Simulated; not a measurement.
# Se4Ir2Os, PBE: a self-consistent calculation at fixed positions

Program: an electronic-structure code (development build), plane waves with its own PAW datasets. The cell is a crystal's, with a point defect. It was generated, and needn't be a real material.

## Input

Lengths are in Å, energies in eV and positions fractional. Keys for the starting density, mixing and convergence are left out.

```yaml
crystal:
  lattice:
    - [0.012232, 3.706468, 0.078759]
    - [6.208734, -1.832589, -0.088447]
    - [3.055161, -0.109311, -5.592242]
  atoms:
    - { symbol: Se, position: [0.134799, 0.231679, 0.546592] }
    - { symbol: Se, position: [0.963411, 0.773459, 0.455687] }
    - { symbol: Se, position: [0.570496, 0.209454, 0.058179] }
    - { symbol: Se, position: [0.360843, 0.744025, 0.974974] }
    - { symbol: Ir, position: [0.695309, 0.458624, 0.279133] }
    - { symbol: Os, position: [0.291215, 0.523854, 0.723634] }
    - { symbol: Ir, position: [0.038799, 0.014704, 0.043997] }
kpoints:
  mp_grid: { grid: [5, 4, 3], shift: [0.5, 0.5, 0.0] }
magnetization:
  spin_polarized: false
scf:
  occupations: { method: fermi_dirac }
  lower_state_search: "off"
hamiltonian:
  pseudopotentials: { kind: paw }
  xc: pbe
basis:
  ecutwfc: 420
```

## Result

- Free energy: -57128.3800 eV per cell, -8161.1971 eV per atom (its zero depends on the PAW datasets)
- Energy extrapolated to zero smearing: -57128.3003 eV per cell
- Valence electrons: 114
- k-points at the start of the run: 30
- Spin: not polarised

Electrons near each atom are the smooth valence density's integral over a sphere (radii in Å: Se 1.40, Ir 1.40, Os 1.40). The spheres may overlap, only waves up to 11 Å⁻¹ are summed, and the values aren't ionic charges.

| Atom | Electrons |
|---|---|
| Se 1 | 15.23 |
| Se 2 | 15.43 |
| Se 3 | 15.94 |
| Se 4 | 15.17 |
| Ir 5 | 16.05 |
| Os 6 | 14.92 |
| Ir 7 | 16.64 |

Long-wave Fourier components of the smooth valence density, as its integral over the cell times exp(-iG·r), in electrons:

| h k l | d, Å | Re | Im |
|---|---|---|---|
| 0 0 1 | 5.564 | 8.96 | -7.44 |
| 0 1 0 | 5.429 | -6.14 | -2.62 |
| 0 1 1 | 5.423 | 12.4 | -4.43 |
| 1 0 0 | 3.534 | 5.60 | -12.4 |
| 1 -1 0 | 3.478 | 10.9 | -7.98 |
| 1 -1 -1 | 3.249 | 11.3 | 1.98 |
| 0 1 -1 | 3.187 | 16.7 | 3.70 |
| 0 1 2 | 3.183 | 9.70 | -4.87 |
| 1 0 1 | 3.156 | 0.94 | -1.24 |
| 0 2 1 | 3.107 | 14.2 | -9.99 |
| 1 0 -1 | 2.836 | -44.0 | -1.02 |
| 0 0 2 | 2.782 | 26.1 | -8.30 |
| 1 -2 -1 | 2.742 | 25.4 | -1.31 |
| 1 1 1 | 2.738 | 17.7 | -7.57 |

This state isn't known to be the ground state.
